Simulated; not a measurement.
# MgS, PBE: a self-consistent calculation at fixed positions

Program: an electronic-structure code (development build), plane waves with its own PAW datasets. The cell is a known structure type with other elements put in, at an estimated volume. It was generated, and needn't be a real material.

## Input

Lengths are in Å, energies in eV and positions fractional. Keys for the starting density, mixing and convergence are left out.

```yaml
crystal:
  lattice:
    - [0.0, 2.554921, 2.554921]
    - [2.554921, 0.0, 2.554921]
    - [2.554921, 2.554921, 0.0]
  atoms:
    - { symbol: Mg, position: [0.0, 0.0, 0.0] }
    - { symbol: S, position: [0.5, 0.5, 0.5] }
kpoints:
  mp_grid: { grid: [6, 6, 6], shift: [0.0, 0.0, 0.0] }
magnetization:
  spin_polarized: false
scf:
  occupations: { method: fermi_dirac, width: 0.0372 }
  lower_state_search: "off"
hamiltonian:
  pseudopotentials: { kind: paw }
  xc: pbe
basis:
  ecutwfc: 420
```

## Result

- Free energy: -2828.7038 eV per cell, -1414.3519 eV per atom (its zero depends on the PAW datasets)
- Energy extrapolated to zero smearing: -2828.7038 eV per cell
- Valence electrons: 16
- k-points at the start of the run: 16
- Spin: not polarised

Electrons near each atom are the smooth valence density's integral over a sphere (radii in Å: Mg 1.40, S 1.32). The spheres may overlap, only waves up to 11 Å⁻¹ are summed, and the values aren't ionic charges.

| Atom | Electrons |
|---|---|
| Mg 1 | 9.08 |
| S 2 | 5.54 |

Long-wave Fourier components of the smooth valence density, as its integral over the cell times exp(-iG·r), in electrons:

| h k l | d, Å | Re | Im |
|---|---|---|---|
| 0 0 1 | 2.950 | 4.38 | 0.00 |
| 0 1 0 | 2.950 | 4.38 | 0.00 |
| 1 0 0 | 2.950 | 4.38 | 0.00 |
| 1 1 1 | 2.950 | 4.38 | 0.00 |
| 0 1 1 | 2.555 | 8.49 | 0.00 |
| 1 0 1 | 2.555 | 8.49 | 0.00 |
| 1 1 0 | 2.555 | 8.49 | 0.00 |
| 0 1 -1 | 1.807 | 5.79 | 0.00 |
| 1 0 -1 | 1.807 | 5.79 | 0.00 |
| 1 1 2 | 1.807 | 5.79 | 0.00 |
| 1 2 1 | 1.807 | 5.79 | 0.00 |
| 1 -1 0 | 1.807 | 5.79 | 0.00 |
| 2 1 1 | 1.807 | 5.79 | 0.00 |
| 0 1 2 | 1.541 | 4.72 | 0.00 |

This state isn't known to be the ground state.
